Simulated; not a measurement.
# Rb2O4Yb2, r2SCAN: a self-consistent calculation at fixed positions

Program: an electronic-structure code (development build), plane waves with its own PAW datasets. The cell is a slab in vacuum. It was generated, and needn't be a real material.

## Input

Lengths are in Å, energies in eV and positions fractional. Keys for the starting density, mixing and convergence are left out.

```yaml
crystal:
  lattice:
    - [6.781357, 0.0, 0.0]
    - [-0.757062, 3.369363, 0.0]
    - [0.0, 0.0, 22.417728]
  atoms:
    - { symbol: Rb, position: [0.030401, 0.965502, 0.37916421] }
    - { symbol: Rb, position: [0.963112, 0.368078, 0.51701236] }
    - { symbol: O, position: [0.650068, 0.426469, 0.39866451] }
    - { symbol: O, position: [0.57022, 0.877364, 0.55083674] }
    - { symbol: O, position: [0.275601, 0.201999, 0.4911792] }
    - { symbol: O, position: [0.257408, 0.568239, 0.6208358] }
    - { symbol: Yb, position: [0.466552, 0.72725, 0.44629946], spin: 1.0 }
    - { symbol: Yb, position: [0.418733, 0.237263, 0.58465438], spin: 1.0 }
kpoints:
  mp_grid: { grid: [3, 5, 1], shift: [0.5, 0.0, 0.0] }
magnetization:
  spin_polarized: true
scf:
  occupations: { method: fermi_dirac }
hamiltonian:
  pseudopotentials: { kind: paw }
  xc: r2scan
efield:
  axis: 3
  dipole_correction: true
basis:
  ecutwfc: 500
```

## Result

- Free energy: -36447.1011 eV per cell, -4555.8876 eV per atom (its zero depends on the PAW datasets)
- Energy extrapolated to zero smearing: -36447.0323 eV per cell
- Valence electrons: 90
- k-points at the start of the run: 8
- Spin: collinear
- Total spin moment of the cell: about 2.0 μB

Electrons near each atom are the smooth valence density's integral over a sphere (radii in Å: Rb 1.40, O 0.95, Yb 1.40). The spheres may overlap, only waves up to 11 Å⁻¹ are summed, and the values aren't ionic charges. The spin moments are the program's own, from other spheres that don't overlap.

| Atom | Electrons | Spin moment, μB |
|---|---|---|
| Rb 1 | 7.47 | 0.00 |
| Rb 2 | 7.54 | 0.00 |
| O 3 | 5.59 | 0.03 |
| O 4 | 5.73 | 0.13 |
| O 5 | 5.69 | 0.02 |
| O 6 | 5.64 | 0.34 |
| Yb 7 | 22.11 | 0.62 |
| Yb 8 | 22.54 | 0.88 |

Long-wave Fourier components of the smooth valence density, as the integral over the cell of the density times exp(-iG·r), in electrons:

| h k l | d, Å | Re | Im |
|---|---|---|---|
| 0 0 1 | 22.418 | -78.9 | 1.25 |
| 0 0 2 | 11.209 | 50.7 | -2.34 |
| 0 0 3 | 7.473 | -16.9 | 2.57 |
| 1 0 0 | 6.616 | -35.7 | -19.1 |
| 1 0 1 | 6.346 | 41.5 | 10.2 |
| 1 0 -1 | 6.346 | 24.1 | 22.5 |
| 1 0 2 | 5.698 | -37.0 | -1.27 |
| 1 0 -2 | 5.698 | -11.1 | -17.8 |
| 0 0 4 | 5.604 | -10.2 | -1.02 |
| 1 0 3 | 4.954 | 21.4 | -2.86 |
| 1 0 -3 | 4.954 | 0.07 | 6.58 |
| 0 0 5 | 4.484 | 23.8 | -2.64 |
| 1 0 4 | 4.277 | 1.97 | 0.45 |
| 1 0 -4 | 4.277 | 7.70 | 6.49 |

This state isn't known to be the ground state.
